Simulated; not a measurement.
# OSi2, HSE06: a self-consistent calculation at fixed positions

Program: an electronic-structure code (development build), plane waves with its own PAW datasets. The cell is a known structure type with other elements put in, at an estimated volume. It was generated, and needn't be a real material.

## Input

Lengths are in Å, energies in eV and positions fractional. Keys for the starting density, mixing and convergence are left out.

```yaml
crystal:
  lattice:
    - [3.371377, 0.0, 0.0]
    - [-1.685688, 2.9197, 0.0]
    - [0.0, 0.0, 3.850036]
  atoms:
    - { symbol: O, position: [0.0, 0.0, 0.0] }
    - { symbol: Si, position: [0.3333, 0.6667, 0.5] }
    - { symbol: Si, position: [0.6666, 0.3333, 0.5] }
kpoints:
  mp_grid: { grid: [4, 4, 3], shift: [0, 0, 0] }
magnetization:
  spin_polarized: false
scf:
  occupations: { method: methfessel_paxton, width: 0.0159 }
hamiltonian:
  pseudopotentials: { kind: paw }
  xc: hse06
basis:
  ecutwfc: 420
```

## Result

The hybrid ran on the mesh above. Its free energy and density were then corrected to a 6×6×5 mesh, by adding the change that a PBE run showed between the two meshes.

- Free energy: -1832.2456 eV per cell, -610.7485 eV per atom (its zero depends on the PAW datasets)
- Valence electrons: 14
- k-points at the start of the run: 14
- Spin: not polarised

Electrons near each atom are the smooth valence density's integral over a sphere (radii in Å: O 0.95, Si 1.40). The spheres may overlap, only waves up to 11 Å⁻¹ are summed, and the values aren't ionic charges.

| Atom | Electrons |
|---|---|
| O 1 | 5.42 |
| Si 2 | 4.39 |
| Si 3 | 4.39 |

Long-wave Fourier components of the smooth valence density, as its integral over the cell times exp(-iG·r), in electrons:

| h k l | d, Å | Re | Im |
|---|---|---|---|
| 0 0 1 | 3.850 | 1.27 | 0.00 |
| 0 1 0 | 2.920 | 3.40 | 0.00 |
| 1 0 0 | 2.920 | 3.40 | 0.00 |
| 1 -1 0 | 2.920 | 3.40 | 0.00 |
| 0 1 1 | 2.326 | 4.06 | 0.00 |
| 0 1 -1 | 2.326 | 4.06 | 0.00 |
| 1 0 1 | 2.326 | 4.06 | 0.00 |
| 1 0 -1 | 2.326 | 4.06 | 0.00 |
| 1 -1 1 | 2.326 | 4.06 | 0.00 |
| 1 -1 -1 | 2.326 | 4.06 | 0.00 |
| 0 0 2 | 1.925 | 3.59 | 0.00 |
| 1 1 0 | 1.686 | 1.53 | 0.00 |
| 1 -2 0 | 1.686 | 1.53 | 0.00 |
| 2 -1 0 | 1.686 | 1.53 | 0.00 |

This state isn't known to be the ground state.
